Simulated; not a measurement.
# V2Hf2, PBEsol +U with spin-orbit coupling: a self-consistent calculation at fixed positions

Program: an electronic-structure code (development build), plane waves with its own PAW datasets. The cell is a known structure type with other elements put in, at an estimated volume. It was generated, and needn't be a real material.

## Input

Lengths are in Å, energies in eV and positions fractional. Keys for the starting density, mixing and convergence are left out.

```yaml
crystal:
  lattice:
    - [3.246373, 0.0, 0.0]
    - [0.0, 3.246373, 0.0]
    - [0.0, 0.0, 6.492746]
  atoms:
    - { symbol: V, position: [0.5, 0.5, 0.25], spin: 2, spin_axis: [0.0, 0.0, 1.0] }
    - { symbol: V, position: [0.5, 0.5, 0.75], spin: -2, spin_axis: [0.0, 0.0, 1.0] }
    - { symbol: Hf, position: [0.0, 0.0, 0.0] }
    - { symbol: Hf, position: [0.0, 0.0, 0.5] }
kpoints:
  mp_grid: { grid: [6, 6, 3], shift: [0.0, 0.0, 0.0] }
magnetization:
  noncollinear: true
  spin_orbit: true
scf:
  occupations: { method: fermi_dirac }
hamiltonian:
  pseudopotentials: { kind: paw_fr }
  xc: pbesol
  hubbard:
    projectors: all-electron-ortho-atomic
    sites: [{ species: V, l: d, u: 7.45, j: 0.87 }]
basis:
  ecutwfc: 420
```

## Result

- Free energy: -36993.9238 eV per cell, -9248.4809 eV per atom (its zero depends on the PAW datasets)
- Energy extrapolated to zero smearing: -36993.8957 eV per cell
- Valence electrons: 78
- k-points at the start of the run: 108 (the crystal's symmetry wasn't imposed)
- Spin: spinor wavefunctions
- Total spin moment of the cell: about (0.0, 5.8, 0.0) μB

Electrons near each atom are the smooth valence density's integral over a sphere (radii in Å: V 1.40, Hf 1.40). The spheres may overlap, only waves up to 11 Å⁻¹ are summed, and the values aren't ionic charges. The spin moments are the program's own, under a smooth weight round each atom that overlaps its neighbours', so an atom can show some of a neighbour's spin and they needn't add up to the total.

| Atom | Electrons | Spin moment (x, y, z), μB |
|---|---|---|
| V 1 | 12.28 | 0.00, 2.26, 0.00 |
| V 2 | 12.28 | 0.00, 2.26, 0.00 |
| Hf 3 | 24.26 | 0.00, 0.08, 0.00 |
| Hf 4 | 24.26 | 0.00, 0.08, 0.00 |

Eigenvalues of the Hubbard occupation matrices (spin and orbital together):

- V 1 3d: 0.03 0.03 0.03 0.16 0.16 0.23 0.23 0.91 0.92 0.92
- V 2 3d: 0.03 0.03 0.03 0.16 0.16 0.23 0.23 0.91 0.92 0.92

Long-wave Fourier components of the smooth valence density, as its integral over the cell times exp(-iG·r), in electrons:

| h k l | d, Å | Re | Im |
|---|---|---|---|
| 0 0 2 | 3.246 | 19.0 | 0.00 |
| 0 1 0 | 3.246 | 19.0 | 0.00 |
| 1 0 0 | 3.246 | 19.0 | 0.00 |
| 0 1 2 | 2.296 | 41.2 | 0.00 |
| 0 1 -2 | 2.296 | 41.2 | 0.00 |
| 1 0 2 | 2.296 | 41.2 | 0.00 |
| 1 0 -2 | 2.296 | 41.2 | 0.00 |
| 1 1 0 | 2.296 | 41.2 | 0.00 |
| 1 -1 0 | 2.296 | 41.2 | 0.00 |
| 1 1 2 | 1.874 | 11.8 | 0.00 |
| 1 1 -2 | 1.874 | 11.8 | 0.00 |
| 1 -1 2 | 1.874 | 11.8 | 0.00 |
| 1 -1 -2 | 1.874 | 11.8 | 0.00 |
| 0 0 4 | 1.623 | 26.8 | 0.00 |

This state isn't known to be the ground state.
